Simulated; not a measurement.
# IrSn2, a composed functional: a self-consistent calculation at fixed positions

Program: an electronic-structure code (development build), plane waves with its own PAW datasets. The cell matches entry 9009019 of the Crystallography Open Database, at 1.011 times its volume per atom.

## Input

Lengths are in Å, energies in eV and positions fractional. Keys for the starting density, mixing and convergence are left out.

```yaml
crystal:
  lattice:
    - [0.0, 3.180167, 3.180167]
    - [3.180167, 0.0, 3.180167]
    - [3.180167, 3.180167, 0.0]
  atoms:
    - { symbol: Ir, position: [0.0, 0.0, 0.0] }
    - { symbol: Sn, position: [0.25, 0.25, 0.25] }
    - { symbol: Sn, position: [0.75, 0.75, 0.75] }
kpoints:
  mp_grid: { grid: [3, 3, 3], shift: [0, 0, 0] }
magnetization:
  spin_polarized: false
scf:
  occupations: { method: fermi_dirac }
hamiltonian:
  pseudopotentials: { kind: paw }
  xc:
    exchange: pbe
    correlation: pbe
    exx: { coeff: 0.435, omega: 0.233 }
basis:
  ecutwfc: 420
```

## Result

The hybrid ran on the mesh above. Its free energy and density were then corrected to a 5×5×5 mesh, by adding the change that a PBE run showed between the two meshes.

- Free energy: -24002.5896 eV per cell, -8000.8632 eV per atom (its zero depends on the PAW datasets)
- Valence electrons: 45
- k-points at the start of the run: 4
- Spin: not polarised

Electrons near each atom are the smooth valence density's integral over a sphere (radii in Å: Ir 1.40, Sn 1.40). The spheres may overlap, only waves up to 11 Å⁻¹ are summed, and the values aren't ionic charges.

| Atom | Electrons |
|---|---|
| Ir 1 | 16.21 |
| Sn 2 | 12.29 |
| Sn 3 | 12.29 |

Long-wave Fourier components of the smooth valence density, as its integral over the cell times exp(-iG·r), in electrons:

| h k l | d, Å | Re | Im |
|---|---|---|---|
| 0 0 1 | 3.672 | 11.9 | 0.00 |
| 0 1 0 | 3.672 | 11.9 | 0.00 |
| 1 0 0 | 3.672 | 11.9 | 0.00 |
| 1 1 1 | 3.672 | 11.9 | 0.00 |
| 0 1 1 | 3.180 | -6.47 | 0.00 |
| 1 0 1 | 3.180 | -6.47 | 0.00 |
| 1 1 0 | 3.180 | -6.47 | 0.00 |
| 0 1 -1 | 2.249 | 19.0 | 0.00 |
| 1 0 -1 | 2.249 | 19.0 | 0.00 |
| 1 1 2 | 2.249 | 19.0 | 0.00 |
| 1 -1 0 | 2.249 | 19.0 | 0.00 |
| 1 2 1 | 2.249 | 19.0 | 0.00 |
| 2 1 1 | 2.249 | 19.0 | 0.00 |
| 0 1 2 | 1.918 | 5.13 | 0.00 |

This state isn't known to be the ground state.
